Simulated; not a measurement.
# La4Co6, r2SCAN: a self-consistent calculation at fixed positions

Program: an electronic-structure code (development build), plane waves with its own PAW datasets. The cell is strained, with displaced atoms. It was generated, and needn't be a real material.

## Input

Lengths are in Å, energies in eV and positions fractional. Keys for the starting density, mixing and convergence are left out.

```yaml
crystal:
  lattice:
    - [4.949552, -0.043087, 0.03167]
    - [2.520722, -5.285813, 0.124768]
    - [-0.050908, 0.16421, -7.737877]
  atoms:
    - { symbol: La, position: [0.149204, 0.698222, 0.596319] }
    - { symbol: La, position: [0.333885, 0.324928, 0.09787] }
    - { symbol: La, position: [0.840477, 0.308682, 0.398459] }
    - { symbol: La, position: [0.653831, 0.689428, 0.902332] }
    - { symbol: Co, position: [0.657471, 0.185305, 0.755045] }
    - { symbol: Co, position: [0.834259, 0.820003, 0.256392] }
    - { symbol: Co, position: [0.34507, 0.821869, 0.249842] }
    - { symbol: Co, position: [0.165541, 0.168585, 0.754318] }
    - { symbol: Co, position: [0.002002, 0.004253, 0.993569] }
    - { symbol: Co, position: [0.500193, 0.004715, 0.490947] }
kpoints:
  mp_grid: { grid: [4, 4, 3], shift: [0.5, 0.0, 0.0] }
magnetization:
  spin_polarized: false
scf:
  occupations: { method: fermi_dirac }
  lower_state_search: "off"
hamiltonian:
  pseudopotentials: { kind: paw }
  xc: r2scan
basis:
  ecutwfc: 500
```

## Result

- Free energy: -55845.9982 eV per cell, -5584.5998 eV per atom (its zero depends on the PAW datasets)
- Energy extrapolated to zero smearing: -55845.7520 eV per cell
- Valence electrons: 146
- k-points at the start of the run: 24
- Spin: not polarised

Electrons near each atom are the smooth valence density's integral over a sphere (radii in Å: La 1.40, Co 1.39). The spheres may overlap, only waves up to 11 Å⁻¹ are summed, and the values aren't ionic charges.

| Atom | Electrons |
|---|---|
| La 1 | 8.30 |
| La 2 | 8.33 |
| La 3 | 8.31 |
| La 4 | 8.33 |
| Co 5 | 16.70 |
| Co 6 | 16.74 |
| Co 7 | 16.73 |
| Co 8 | 16.73 |
| Co 9 | 16.65 |
| Co 10 | 16.70 |

Long-wave Fourier components of the smooth valence density, as its integral over the cell times exp(-iG·r), in electrons:

| h k l | d, Å | Re | Im |
|---|---|---|---|
| 0 0 1 | 7.732 | 0.42 | -0.53 |
| 0 1 0 | 5.260 | 46.1 | -0.25 |
| 1 1 0 | 4.508 | 0.19 | -1.04 |
| 1 0 0 | 4.449 | -1.09 | -0.07 |
| 0 1 -1 | 4.436 | -39.5 | -1.88 |
| 0 1 1 | 4.267 | 38.1 | -0.61 |
| 1 1 -1 | 3.945 | 17.9 | -4.38 |
| 1 0 1 | 3.867 | 18.3 | 0.53 |
| 0 0 2 | 3.866 | -20.7 | 5.65 |
| 1 1 1 | 3.846 | 17.9 | 1.24 |
| 1 0 -1 | 3.845 | 16.7 | -2.37 |
| 0 1 -2 | 3.179 | 0.34 | -4.36 |
| 0 1 2 | 3.055 | 1.99 | 3.11 |
| 1 1 -2 | 2.978 | -11.0 | 1.89 |

This state isn't known to be the ground state.
